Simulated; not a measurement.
# Rb2Dy2Cs4F12, BLYP +U: a self-consistent calculation at fixed positions

Program: an electronic-structure code (development build), plane waves with its own PAW datasets. The cell is strained, with displaced atoms. It was generated, and needn't be a real material.

## Input

Lengths are in Å, energies in eV and positions fractional. Keys for the starting density, mixing and convergence are left out.

```yaml
crystal:
  lattice:
    - [-4.82775, 9.386272, 4.784161]
    - [4.965512, -0.017301, 4.956525]
    - [4.908137, 4.713293, 0.040073]
  atoms:
    - { symbol: Rb, position: [0.260786, 0.753473, 0.49361] }
    - { symbol: Rb, position: [0.748986, 0.251025, 0.495329] }
    - { symbol: Dy, position: [0.003495, 0.006449, 0.990667], spin: 5.0 }
    - { symbol: Dy, position: [0.505582, 0.508682, 0.994631], spin: -5.0 }
    - { symbol: Cs, position: [0.121823, 0.363697, 0.255188] }
    - { symbol: Cs, position: [0.629088, 0.870769, 0.238716] }
    - { symbol: Cs, position: [0.379356, 0.127347, 0.735542] }
    - { symbol: Cs, position: [0.876734, 0.624345, 0.745314] }
    - { symbol: F, position: [0.38333, 0.612017, 0.230537] }
    - { symbol: F, position: [0.888992, 0.109523, 0.22351] }
    - { symbol: F, position: [0.110624, 0.892064, 0.217138] }
    - { symbol: F, position: [0.613818, 0.40805, 0.200411] }
    - { symbol: F, position: [0.105096, 0.865444, 0.780091] }
    - { symbol: F, position: [0.605497, 0.386036, 0.78314] }
    - { symbol: F, position: [0.378572, 0.604603, 0.774606] }
    - { symbol: F, position: [0.891831, 0.0943, 0.782977] }
    - { symbol: F, position: [0.116512, 0.338395, 0.765197] }
    - { symbol: F, position: [0.606903, 0.823663, 0.798967] }
    - { symbol: F, position: [0.390507, 0.169784, 0.215657] }
    - { symbol: F, position: [0.887656, 0.657784, 0.219411] }
kpoints:
  mp_grid: { grid: [2, 3, 3], shift: [0.5, 0.5, 0.5] }
magnetization:
  spin_polarized: true
scf:
  occupations: { method: cold, width: 0.1763 }
hamiltonian:
  pseudopotentials: { kind: paw }
  xc: blyp
  hubbard:
    projectors: all-electron-ortho-atomic
    sites: [{ species: Dy, l: f, u_eff: 3.12 }]
basis:
  ecutwfc: 420
```

## Result

- Free energy: -60333.3030 eV per cell, -3016.6652 eV per atom (its zero depends on the PAW datasets)
- Energy extrapolated to zero smearing: -60333.3030 eV per cell
- Valence electrons: 178
- k-points at the start of the run: 9
- Spin: collinear
- Total spin moment of the cell: about 0.0 μB

Electrons near each atom are the smooth valence density's integral over a sphere (radii in Å: Rb 1.40, Dy 1.40, Cs 1.40, F 0.96). The spheres may overlap, only waves up to 11 Å⁻¹ are summed, and the values aren't ionic charges. The spin moments are the program's own, from other spheres that don't overlap.

| Atom | Electrons | Spin moment, μB |
|---|---|---|
| Rb 1 | 7.54 | 0.00 |
| Rb 2 | 7.50 | 0.00 |
| Dy 3 | 18.06 | 4.82 |
| Dy 4 | 18.16 | -4.80 |
| Cs 5 | 6.67 | 0.00 |
| Cs 6 | 6.66 | 0.00 |
| Cs 7 | 6.66 | 0.00 |
| Cs 8 | 6.67 | 0.00 |
| F 9 | 6.70 | 0.00 |
| F 10 | 6.70 | 0.00 |
| F 11 | 6.73 | 0.01 |
| F 12 | 6.77 | -0.01 |
| F 13 | 6.70 | 0.00 |
| F 14 | 6.72 | 0.00 |
| F 15 | 6.71 | -0.01 |
| F 16 | 6.75 | 0.01 |
| F 17 | 6.71 | 0.00 |
| F 18 | 6.74 | -0.01 |
| F 19 | 6.70 | -0.01 |
| F 20 | 6.69 | 0.00 |

Long-wave Fourier components of the smooth valence density, as its integral over the cell times exp(-iG·r), in electrons:

| h k l | d, Å | Re | Im |
|---|---|---|---|
| 1 0 0 | 11.020 | -0.12 | -0.21 |
| 0 1 0 | 5.936 | -1.48 | 1.67 |
| 0 1 1 | 5.928 | -0.28 | 1.22 |
| 1 0 1 | 5.723 | -0.10 | 2.75 |
| 1 -1 0 | 5.639 | 34.8 | 0.72 |
| 1 1 1 | 5.612 | 29.9 | -0.47 |
| 0 0 1 | 5.555 | 34.9 | 1.06 |
| 2 0 0 | 5.510 | 33.6 | -0.67 |
| 1 -1 -1 | 4.901 | 49.9 | -1.55 |
| 1 1 0 | 4.892 | 49.9 | -1.48 |
| 2 0 1 | 4.707 | 50.2 | -1.82 |
| 1 0 -1 | 4.439 | -1.76 | 2.20 |
| 2 -1 0 | 4.429 | 1.41 | 1.63 |
| 2 1 1 | 4.406 | 0.55 | 1.83 |

This state isn't known to be the ground state. An open f shell has many self-consistent states, and a run often ends in a higher one.
